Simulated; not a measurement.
# K2Gd2S4, PBE +U: a self-consistent calculation at fixed positions

Program: an electronic-structure code (development build), plane waves with its own PAW datasets. The cell matches entry 4004087 of the Crystallography Open Database, at 1.016 times its volume per atom.

## Input

Lengths are in Å, energies in eV and positions fractional. Keys for the starting density, mixing and convergence are left out.

```yaml
crystal:
  lattice:
    - [0.0, 2.36638637, 14.68872169]
    - [-2.04935622, -1.18319318, 14.68872169]
    - [2.04935622, -1.18319318, 14.68872169]
  atoms:
    - { symbol: K, position: [0.0, 0.0, 0.0], spin: 0.0 }
    - { symbol: K, position: [0.5, 0.5, 0.5], spin: 0.0 }
    - { symbol: Gd, position: [0.25, 0.25, 0.25], spin: 7.0 }
    - { symbol: Gd, position: [0.75, 0.75, 0.75], spin: -7.0 }
    - { symbol: S, position: [0.1208, 0.1208, 0.1208], spin: 0.0 }
    - { symbol: S, position: [0.6208, 0.6208, 0.6208], spin: 0.0 }
    - { symbol: S, position: [0.3792, 0.3792, 0.3792], spin: 0.0 }
    - { symbol: S, position: [0.8792, 0.8792, 0.8792], spin: 0.0 }
kpoints:
  mp_grid: { grid: [5, 5, 5], shift: [0.0, 0.0, 0.0] }
magnetization:
  spin_polarized: true
scf:
  occupations: { method: fermi_dirac }
hamiltonian:
  pseudopotentials: { kind: paw }
  xc: pbe
  hubbard:
    projectors: all-electron-ortho-atomic
    sites: [{ species: Gd, l: f, u_eff: 3.48 }]
basis:
  ecutwfc: 420
```

## Result

- Free energy: -25362.7390 eV per cell, -3170.3424 eV per atom (its zero depends on the PAW datasets)
- Energy extrapolated to zero smearing: -25362.7390 eV per cell
- Valence electrons: 78
- k-points at the start of the run: 19
- Spin: collinear
- Total spin moment of the cell: about 0.0 μB

Electrons near each atom are the smooth valence density's integral over a sphere (radii in Å: K 1.40, Gd 1.40, S 1.32). The spheres may overlap, only waves up to 11 Å⁻¹ are summed, and the values aren't ionic charges. The spin moments are the program's own, from other spheres that don't overlap.

| Atom | Electrons | Spin moment, μB |
|---|---|---|
| K 1 | 7.88 | 0.00 |
| K 2 | 7.88 | 0.00 |
| Gd 3 | 15.54 | 6.99 |
| Gd 4 | 15.54 | -6.99 |
| S 5 | 5.34 | 0.04 |
| S 6 | 5.34 | -0.04 |
| S 7 | 5.34 | 0.04 |
| S 8 | 5.34 | -0.04 |

Long-wave Fourier components of the smooth valence density, as its integral over the cell times exp(-iG·r), in electrons:

| h k l | d, Å | Re | Im |
|---|---|---|---|
| 2 2 2 | 7.344 | -19.4 | 0.00 |
| 4 4 4 | 3.672 | 22.2 | 0.00 |
| 1 0 1 | 3.504 | -11.0 | 0.00 |
| 1 1 0 | 3.504 | -11.0 | 0.00 |
| 0 1 1 | 3.504 | -11.0 | 0.00 |
| 1 1 2 | 3.378 | 21.0 | 0.00 |
| 1 2 1 | 3.378 | 21.0 | 0.00 |
| 2 1 1 | 3.378 | 21.0 | 0.00 |
| 3 2 3 | 2.984 | 41.1 | 0.00 |
| 2 3 3 | 2.984 | 41.1 | 0.00 |
| 3 3 2 | 2.984 | 41.1 | 0.00 |
| 3 3 4 | 2.764 | -7.46 | 0.00 |
| 3 4 3 | 2.764 | -7.46 | 0.00 |
| 4 3 3 | 2.764 | -7.46 | 0.00 |

This state isn't known to be the ground state.
